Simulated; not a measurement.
# CuCd2P2O8, revPBE: a self-consistent calculation at fixed positions

Program: an electronic-structure code (development build), plane waves with its own PAW datasets. The cell is a slab in vacuum. It was generated, and needn't be a real material.

## Input

Lengths are in Å, energies in eV and positions fractional. Keys for the starting density, mixing and convergence are left out.

```yaml
crystal:
  lattice:
    - [4.874677, 0.0, 0.0]
    - [1.932002, 5.17088, 0.0]
    - [0.0, 0.0, 19.093422]
  atoms:
    - { symbol: Cu, position: [0.982452, 0.104543, 0.088892] }
    - { symbol: Cd, position: [0.221598, 0.493067, 0.192721] }
    - { symbol: Cd, position: [0.63094, 0.110173, 0.32059] }
    - { symbol: P, position: [0.376496, 0.35509, 0.017421] }
    - { symbol: P, position: [0.605869, 0.862979, 0.157982] }
    - { symbol: O, position: [0.777933, 0.600729, 0.193328] }
    - { symbol: O, position: [0.150954, 0.964464, 0.31478] }
    - { symbol: O, position: [0.255298, 0.882759, 0.135402] }
    - { symbol: O, position: [0.660863, 0.360795, 0.035321] }
    - { symbol: O, position: [0.232766, 0.293036, 0.083249] }
    - { symbol: O, position: [0.780239, 0.881933, 0.09328] }
    - { symbol: O, position: [0.321104, 0.474754, 0.30067] }
    - { symbol: O, position: [0.580473, 0.074047, 0.203022] }
kpoints:
  mp_grid: { grid: [4, 4, 1], shift: [0.5, 0.0, 0.0] }
magnetization:
  spin_polarized: false
scf:
  occupations: { method: fermi_dirac }
  lower_state_search: "off"
hamiltonian:
  pseudopotentials: { kind: paw }
  xc: revpbe
basis:
  ecutwfc: 420
```

## Result

- Free energy: -29206.5937 eV per cell, -2246.6611 eV per atom (its zero depends on the PAW datasets)
- Energy extrapolated to zero smearing: -29206.4479 eV per cell
- Valence electrons: 117
- k-points at the start of the run: 8
- Spin: not polarised

Electrons near each atom are the smooth valence density's integral over a sphere (radii in Å: Cu 1.40, Cd 1.40, P 1.39, O 0.95). The spheres may overlap, only waves up to 11 Å⁻¹ are summed, and the values aren't ionic charges.

| Atom | Electrons |
|---|---|
| Cu 1 | 19.75 |
| Cd 2 | 18.77 |
| Cd 3 | 18.55 |
| P 4 | 7.35 |
| P 5 | 9.73 |
| O 6 | 5.89 |
| O 7 | 5.26 |
| O 8 | 5.82 |
| O 9 | 5.94 |
| O 10 | 5.91 |
| O 11 | 5.94 |
| O 12 | 5.43 |
| O 13 | 6.04 |

Long-wave Fourier components of the smooth valence density, as the integral over the cell of the density times exp(-iG·r), in electrons:

| h k l | d, Å | Re | Im |
|---|---|---|---|
| 0 0 1 | 19.093 | 41.3 | -85.4 |
| 0 0 2 | 9.547 | -24.1 | -37.3 |
| 0 0 3 | 6.364 | -0.99 | -12.8 |
| 0 1 0 | 5.171 | 13.0 | -23.0 |
| 0 1 1 | 4.991 | -12.1 | -17.0 |
| 0 1 -1 | 4.991 | 11.6 | 0.04 |
| 0 0 4 | 4.773 | -14.8 | -23.5 |
| 1 0 0 | 4.566 | -0.49 | -4.82 |
| 0 1 2 | 4.547 | 5.85 | -2.96 |
| 0 1 -2 | 4.547 | 3.47 | -9.54 |
| 1 0 1 | 4.441 | 7.34 | -0.15 |
| 1 0 -1 | 4.441 | 19.1 | -7.16 |
| 1 1 0 | 4.237 | 5.75 | 28.2 |
| 1 1 1 | 4.136 | 31.5 | -4.37 |

This state isn't known to be the ground state.
